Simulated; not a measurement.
# Lu2Cl2O3H4, r2SCAN: a self-consistent calculation at fixed positions

Program: an electronic-structure code (development build), plane waves with its own PAW datasets. The cell is a crystal's, with a point defect. It was generated, and needn't be a real material.

## Input

Lengths are in Å, energies in eV and positions fractional. Keys for the starting density, mixing and convergence are left out.

```yaml
crystal:
  lattice:
    - [6.371159, 0.043175, 0.037002]
    - [0.024529, 3.602978, -0.033158]
    - [-1.699536, -0.071521, 6.546077]
  atoms:
    - { symbol: Lu, position: [0.272441, 0.23471, 0.098357] }
    - { symbol: Lu, position: [0.717115, 0.750269, 0.902059] }
    - { symbol: Cl, position: [0.232364, 0.768482, 0.418949] }
    - { symbol: Cl, position: [0.778545, 0.231093, 0.575598] }
    - { symbol: O, position: [0.107952, 0.730446, 0.909996] }
    - { symbol: O, position: [0.909175, 0.20794, 0.087872] }
    - { symbol: H, position: [0.135564, 0.71617, 0.76156] }
    - { symbol: H, position: [0.875749, 0.257463, 0.227316] }
    - { symbol: O, position: [0.470455, 0.263465, 0.845002] }
    - { symbol: H, position: [0.636015, 0.761956, 0.295741] }
    - { symbol: H, position: [0.363595, 0.227327, 0.703024] }
kpoints:
  mp_grid: { grid: [3, 5, 3], shift: [0.0, 0.0, 0.0] }
magnetization:
  spin_polarized: false
scf:
  occupations: { method: fermi_dirac, width: 0.0299 }
  lower_state_search: "off"
hamiltonian:
  pseudopotentials: { kind: paw }
  xc: r2scan
basis:
  ecutwfc: 500
```

## Result

- Free energy: -33436.2252 eV per cell, -3039.6568 eV per atom (its zero depends on the PAW datasets)
- Energy extrapolated to zero smearing: -33436.2252 eV per cell
- Valence electrons: 86
- k-points at the start of the run: 23
- Spin: not polarised

Electrons near each atom are the smooth valence density's integral over a sphere (radii in Å: Lu 1.40, Cl 1.28, O 0.95, H 0.66). The spheres may overlap, only waves up to 11 Å⁻¹ are summed, and the values aren't ionic charges.

| Atom | Electrons |
|---|---|
| Lu 1 | 22.72 |
| Lu 2 | 22.69 |
| Cl 3 | 6.23 |
| Cl 4 | 6.21 |
| O 5 | 5.82 |
| O 6 | 5.87 |
| H 7 | 0.83 |
| H 8 | 0.89 |
| O 9 | 5.84 |
| H 10 | 0.53 |
| H 11 | 0.87 |

Long-wave Fourier components of the smooth valence density, as its integral over the cell times exp(-iG·r), in electrons:

| h k l | d, Å | Re | Im |
|---|---|---|---|
| 0 0 1 | 6.555 | 38.4 | 4.36 |
| 1 0 0 | 6.176 | -2.35 | -1.64 |
| 1 0 -1 | 5.173 | 20.5 | 3.91 |
| 1 0 1 | 4.028 | -23.1 | -5.89 |
| 0 1 0 | 3.602 | 3.14 | -4.48 |
| 0 0 2 | 3.277 | 16.6 | 4.60 |
| 1 0 -2 | 3.244 | 24.8 | 6.18 |
| 0 1 -1 | 3.182 | 18.4 | -0.12 |
| 0 1 1 | 3.133 | -16.4 | -4.81 |
| 1 1 0 | 3.123 | -22.1 | 2.22 |
| 2 0 -1 | 3.103 | -24.5 | -5.08 |
| 1 -1 0 | 3.100 | 23.5 | -3.18 |
| 2 0 0 | 3.088 | -32.7 | -0.55 |
| 1 1 -1 | 2.987 | -22.5 | 1.73 |

This state isn't known to be the ground state.
